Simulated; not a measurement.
# BrNC7H4, PBE: a self-consistent calculation at fixed positions

Program: an electronic-structure code (development build), plane waves with its own PAW datasets. The cell is strained, with displaced atoms. It was generated, and needn't be a real material.

## Input

Lengths are in Å, energies in eV and positions fractional. Keys for the starting density, mixing and convergence are left out.

```yaml
crystal:
  lattice:
    - [4.7153, 4.295402, 0.023266]
    - [4.787438, -4.375334, -0.002451]
    - [0.077909, -0.012943, -4.018089]
  atoms:
    - { symbol: Br, position: [0.097541, 0.100889, 0.587192] }
    - { symbol: "N", position: [0.430147, 0.420368, 0.785758] }
    - { symbol: C, position: [0.659633, 0.665085, 0.065866] }
    - { symbol: C, position: [0.587586, 0.880751, 0.117705] }
    - { symbol: C, position: [0.869616, 0.603871, 0.15862] }
    - { symbol: H, position: [0.439562, 0.931315, 0.079781] }
    - { symbol: H, position: [0.933667, 0.459513, 0.054705] }
    - { symbol: C, position: [0.724654, 0.010205, 0.31375] }
    - { symbol: C, position: [0.001882, 0.712716, 0.310279] }
    - { symbol: H, position: [0.675398, 0.166584, 0.366065] }
    - { symbol: H, position: [0.149795, 0.641931, 0.361539] }
    - { symbol: C, position: [0.923696, 0.925669, 0.369306] }
    - { symbol: C, position: [0.5333, 0.520776, 0.911036] }
kpoints:
  mp_grid: { grid: [3, 3, 5], shift: [0.5, 0.0, 0.5] }
magnetization:
  spin_polarized: false
scf:
  occupations: { method: fermi_dirac }
  lower_state_search: "off"
hamiltonian:
  pseudopotentials: { kind: paw }
  xc: pbe
basis:
  ecutwfc: 420
```

## Result

- Free energy: -4984.5744 eV per cell, -383.4288 eV per atom (its zero depends on the PAW datasets)
- Energy extrapolated to zero smearing: -4984.5744 eV per cell
- Valence electrons: 44
- k-points at the start of the run: 23
- Spin: not polarised

Electrons near each atom are the smooth valence density's integral over a sphere (radii in Å: Br 1.40, N 1.02, C 1.06, H 0.66). The spheres may overlap, only waves up to 11 Å⁻¹ are summed, and the values aren't ionic charges.

| Atom | Electrons |
|---|---|
| Br 1 | 6.23 |
| N 2 | 5.43 |
| C 3 | 4.69 |
| C 4 | 4.51 |
| C 5 | 4.85 |
| H 6 | 1.02 |
| H 7 | 0.89 |
| C 8 | 4.62 |
| C 9 | 4.83 |
| H 10 | 0.90 |
| H 11 | 0.94 |
| C 12 | 4.52 |
| C 13 | 5.17 |

Long-wave Fourier components of the smooth valence density, as its integral over the cell times exp(-iG·r), in electrons:

| h k l | d, Å | Re | Im |
|---|---|---|---|
| 0 1 0 | 6.458 | 0.82 | 7.24 |
| 1 0 0 | 6.352 | 0.82 | 7.95 |
| 1 1 0 | 4.750 | -0.51 | 3.11 |
| 1 -1 0 | 4.335 | 12.0 | -0.35 |
| 0 0 1 | 4.018 | 2.27 | -7.22 |
| 0 1 1 | 3.437 | 0.67 | -1.18 |
| 1 0 1 | 3.406 | -0.60 | -2.23 |
| 0 1 -1 | 3.387 | -17.5 | 9.84 |
| 1 0 -1 | 3.385 | -18.3 | 10.3 |
| 0 2 0 | 3.229 | 7.09 | -2.66 |
| 2 0 0 | 3.176 | 7.31 | -2.09 |
| 1 1 1 | 3.094 | -0.42 | 2.76 |
| 1 1 -1 | 3.042 | -8.04 | -12.0 |
| 1 2 0 | 2.991 | -1.81 | -4.80 |

This state isn't known to be the ground state.
